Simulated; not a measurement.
# Mn20Lu10, r2SCAN: a self-consistent calculation at fixed positions

Program: an electronic-structure code (development build), plane waves with its own PAW datasets. The cell is a slab in vacuum. It was generated, and needn't be a real material.

## Input

Lengths are in Å, energies in eV and positions fractional. Keys for the starting density, mixing and convergence are left out.

```yaml
crystal:
  lattice:
    - [5.258581, 0.0, 0.0]
    - [0.037874, -5.159626, 0.0]
    - [0.0, 0.0, 30.207381]
  atoms:
    - { symbol: Mn, position: [0.545316, 0.701588, 0.021361] }
    - { symbol: Mn, position: [0.018206, 0.190144, 0.142033] }
    - { symbol: Mn, position: [0.598116, 0.71782, 0.265458] }
    - { symbol: Mn, position: [0.04721, 0.219997, 0.388683] }
    - { symbol: Mn, position: [0.503313, 0.718325, 0.515586] }
    - { symbol: Mn, position: [0.319914, 0.924345, 0.078016] }
    - { symbol: Mn, position: [0.817088, 0.433937, 0.206385] }
    - { symbol: Mn, position: [0.278597, 0.964043, 0.325549] }
    - { symbol: Mn, position: [0.753617, 0.464901, 0.449241] }
    - { symbol: Mn, position: [0.283957, 0.984465, 0.58513] }
    - { symbol: Mn, position: [0.787779, 0.941851, 0.081178] }
    - { symbol: Mn, position: [0.29655, 0.458923, 0.206525] }
    - { symbol: Mn, position: [0.765648, 0.947933, 0.328791] }
    - { symbol: Mn, position: [0.265768, 0.472454, 0.456898] }
    - { symbol: Mn, position: [0.759438, 0.021573, 0.578292] }
    - { symbol: Mn, position: [0.567071, 0.18578, 0.013782] }
    - { symbol: Mn, position: [0.033402, 0.699127, 0.14163] }
    - { symbol: Mn, position: [0.54146, 0.211623, 0.256666] }
    - { symbol: Mn, position: [0.073363, 0.754345, 0.386226] }
    - { symbol: Mn, position: [0.506584, 0.164973, 0.510548] }
    - { symbol: Lu, position: [0.500148, 0.479291, 0.106581] }
    - { symbol: Lu, position: [0.018135, 0.948858, 0.239312] }
    - { symbol: Lu, position: [0.538818, 0.466362, 0.357691] }
    - { symbol: Lu, position: [0.981366, 0.002012, 0.482332] }
    - { symbol: Lu, position: [0.516817, 0.463461, 0.602515] }
    - { symbol: Lu, position: [0.036571, 0.467507, 0.044832] }
    - { symbol: Lu, position: [0.560363, 0.93972, 0.175878] }
    - { symbol: Lu, position: [0.054615, 0.443935, 0.295399] }
    - { symbol: Lu, position: [0.556853, 0.990381, 0.41968] }
    - { symbol: Lu, position: [0.015257, 0.48589, 0.542154] }
kpoints:
  mp_grid: { grid: [4, 4, 1], shift: [0.5, 0.5, 0.0] }
magnetization:
  spin_polarized: false
scf:
  occupations: { method: gaussian, width: 0.06 }
  lower_state_search: "off"
hamiltonian:
  pseudopotentials: { kind: paw }
  xc: r2scan
basis:
  ecutwfc: 500
```

## Result

- Free energy: -225489.7222 eV per cell, -7516.3241 eV per atom (its zero depends on the PAW datasets)
- Energy extrapolated to zero smearing: -225489.6830 eV per cell
- Valence electrons: 550
- k-points at the start of the run: 8
- Spin: not polarised

Electrons near each atom are the smooth valence density's integral over a sphere (radii in Å: Mn 1.40, Lu 1.40). The spheres may overlap, only waves up to 11 Å⁻¹ are summed, and the values aren't ionic charges.

| Atom | Electrons |
|---|---|
| Mn 1 | 14.46 |
| Mn 2 | 14.46 |
| Mn 3 | 14.67 |
| Mn 4 | 14.54 |
| Mn 5 | 14.57 |
| Mn 6 | 14.58 |
| Mn 7 | 14.68 |
| Mn 8 | 14.59 |
| Mn 9 | 14.50 |
| Mn 10 | 14.28 |
| Mn 11 | 14.54 |
| Mn 12 | 14.55 |
| Mn 13 | 14.59 |
| Mn 14 | 14.50 |
| Mn 15 | 14.38 |
| Mn 16 | 14.20 |
| Mn 17 | 14.52 |
| Mn 18 | 14.69 |
| Mn 19 | 14.56 |
| Mn 20 | 14.64 |
| Lu 21 | 23.00 |
| Lu 22 | 23.07 |
| Lu 23 | 22.95 |
| Lu 24 | 23.01 |
| Lu 25 | 22.88 |
| Lu 26 | 22.83 |
| Lu 27 | 22.97 |
| Lu 28 | 23.00 |
| Lu 29 | 23.02 |
| Lu 30 | 22.94 |

Long-wave Fourier components of the smooth valence density, as the integral over the cell of the density times exp(-iG·r), in electrons:

| h k l | d, Å | Re | Im |
|---|---|---|---|
| 0 0 1 | 30.207 | -97.1 | -243 |
| 0 0 2 | 15.104 | 67.4 | -64.1 |
| 0 0 3 | 10.069 | -30.6 | -10.3 |
| 0 0 4 | 7.552 | 11.3 | -69.9 |
| 0 0 5 | 6.042 | 18.6 | -14.9 |
| 1 0 0 | 5.258 | -27.5 | 16.7 |
| 1 0 1 | 5.181 | 5.14 | -10.7 |
| 1 0 -1 | 5.181 | -8.58 | 11.4 |
| 0 1 0 | 5.160 | -8.21 | -3.86 |
| 0 1 1 | 5.086 | -3.74 | 8.44 |
| 0 1 -1 | 5.086 | -17.3 | 21.4 |
| 0 0 6 | 5.035 | -27.1 | -28.0 |
| 1 0 2 | 4.966 | -17.4 | 20.9 |
| 1 0 -2 | 4.966 | -19.6 | -14.1 |

This state isn't known to be the ground state. Spin polarisation was switched off, and a magnetic state may lie much lower.
